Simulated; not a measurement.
# Te, PBE: a self-consistent calculation at fixed positions

Program: an electronic-structure code (development build), plane waves with its own PAW datasets. The system is an isolated atom, molecule or cluster in a periodic box.

## Input

Lengths are in Å, energies in eV and positions fractional. Keys for the starting density, mixing and convergence are left out.

```yaml
crystal:
  lattice:
    - [9.773767, 0.0, 0.0]
    - [0.0, 11.93476, 0.0]
    - [0.0, 0.0, 8.596004]
  atoms:
    - { symbol: Te, position: [0.902394, 0.741004, 0.720459] }
kpoints:
  mp_grid: { grid: [1, 1, 1], shift: [0.0, 0.0, 0.0] }
magnetization:
  spin_polarized: false
scf:
  occupations: { method: fermi_dirac }
  lower_state_search: "off"
hamiltonian:
  pseudopotentials: { kind: paw }
  xc: pbe
basis:
  ecutwfc: 420
```

## Result

- Free energy: -6977.2035 eV per cell, -6977.2035 eV per atom (its zero depends on the PAW datasets)
- Energy extrapolated to zero smearing: -6977.0125 eV per cell
- Valence electrons: 16
- k-points at the start of the run: 1
- Spin: not polarised

Electrons near each atom are the smooth valence density's integral over a sphere (radii in Å: Te 1.40). The spheres may overlap, only waves up to 11 Å⁻¹ are summed, and the values aren't ionic charges.

| Atom | Electrons |
|---|---|
| Te 1 | 13.81 |

Long-wave Fourier components of the smooth valence density, as its integral over the cell times exp(-iG·r), in electrons:

| h k l | d, Å | Re | Im |
|---|---|---|---|
| 0 1 0 | 11.935 | -0.87 | 15.3 |
| 1 0 0 | 9.774 | 12.3 | 8.64 |
| 0 0 1 | 8.596 | -2.72 | 14.5 |
| 1 1 0 | 7.562 | -8.95 | 11.3 |
| 1 -1 0 | 7.562 | 7.62 | -12.2 |
| 0 1 1 | 6.975 | -13.8 | -3.40 |
| 0 1 -1 | 6.975 | 14.1 | -1.82 |
| 1 0 1 | 6.455 | -9.96 | 9.70 |
| 1 0 -1 | 6.455 | 5.77 | -12.7 |
| 0 2 0 | 5.967 | -13.5 | -1.53 |
| 1 1 1 | 5.678 | -8.78 | -10.1 |
| 1 1 -1 | 5.678 | 11.8 | 6.23 |
| 1 -1 1 | 5.678 | 9.87 | 9.05 |
| 1 -1 -1 | 5.678 | -12.5 | -4.85 |

This state isn't known to be the ground state.
